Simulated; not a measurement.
# Mn2O6Sr2, r2SCAN: a self-consistent calculation at fixed positions

Program: an electronic-structure code (development build), plane waves with its own PAW datasets. The cell is a known structure type with other elements put in, at an estimated volume. It was generated, and needn't be a real material.

## Input

Lengths are in Å, energies in eV and positions fractional. Keys for the starting density, mixing and convergence are left out.

```yaml
crystal:
  lattice:
    - [3.86300642, 0.0, 0.0]
    - [0.0, 3.86300642, 0.0]
    - [0.0, 0.0, 7.72601283]
  atoms:
    - { symbol: Mn, position: [0.0, 0.0, 0.0], spin: 3.0 }
    - { symbol: Mn, position: [0.0, 0.0, 0.5], spin: -3.0 }
    - { symbol: O, position: [0.5, 0.0, 0.0] }
    - { symbol: O, position: [0.5, 0.0, 0.5] }
    - { symbol: O, position: [0.0, 0.5, 0.0] }
    - { symbol: O, position: [0.0, 0.5, 0.5] }
    - { symbol: O, position: [0.0, 0.0, 0.25] }
    - { symbol: O, position: [0.0, 0.0, 0.75] }
    - { symbol: Sr, position: [0.5, 0.5, 0.25] }
    - { symbol: Sr, position: [0.5, 0.5, 0.75] }
kpoints:
  mp_grid: { grid: [5, 5, 3], shift: [0.0, 0.0, 0.5] }
magnetization:
  spin_polarized: true
scf:
  occupations: { method: fermi_dirac }
hamiltonian:
  pseudopotentials: { kind: paw }
  xc: r2scan
basis:
  ecutwfc: 500
```

## Result

- Free energy: -18339.7782 eV per cell, -1833.9778 eV per atom (its zero depends on the PAW datasets)
- Energy extrapolated to zero smearing: -18339.7572 eV per cell
- Valence electrons: 86
- k-points at the start of the run: 12
- Spin: collinear
- Total spin moment of the cell: about 0.0 μB

Electrons near each atom are the smooth valence density's integral over a sphere (radii in Å: Mn 1.40, O 0.95, Sr 1.40). The spheres may overlap, only waves up to 11 Å⁻¹ are summed, and the values aren't ionic charges. The spin moments are the program's own, from other spheres that don't overlap.

| Atom | Electrons | Spin moment, μB |
|---|---|---|
| Mn 1 | 15.43 | 2.51 |
| Mn 2 | 15.43 | -2.51 |
| O 3 | 5.72 | 0.07 |
| O 4 | 5.72 | -0.07 |
| O 5 | 5.72 | 0.07 |
| O 6 | 5.72 | -0.07 |
| O 7 | 5.72 | 0.00 |
| O 8 | 5.72 | 0.00 |
| Sr 9 | 8.04 | 0.00 |
| Sr 10 | 8.04 | 0.00 |

Long-wave Fourier components of the smooth valence density, as its integral over the cell times exp(-iG·r), in electrons:

| h k l | d, Å | Re | Im |
|---|---|---|---|
| 0 1 0 | 3.863 | 21.2 | 0.00 |
| 1 0 0 | 3.863 | 21.2 | 0.00 |
| 0 0 2 | 3.863 | 21.3 | 0.00 |
| 1 1 0 | 2.732 | 18.8 | 0.00 |
| 1 -1 0 | 2.732 | 18.8 | 0.00 |
| 0 1 2 | 2.732 | 18.8 | 0.00 |
| 0 1 -2 | 2.732 | 18.8 | 0.00 |
| 1 0 2 | 2.732 | 18.8 | 0.00 |
| 1 0 -2 | 2.732 | 18.8 | 0.00 |
| 1 1 2 | 2.230 | -10.4 | 0.00 |
| 1 1 -2 | 2.230 | -10.4 | 0.00 |
| 1 -1 2 | 2.230 | -10.4 | 0.00 |
| 1 -1 -2 | 2.230 | -10.4 | 0.00 |
| 0 2 0 | 1.931 | 35.8 | 0.00 |

This state isn't known to be the ground state.
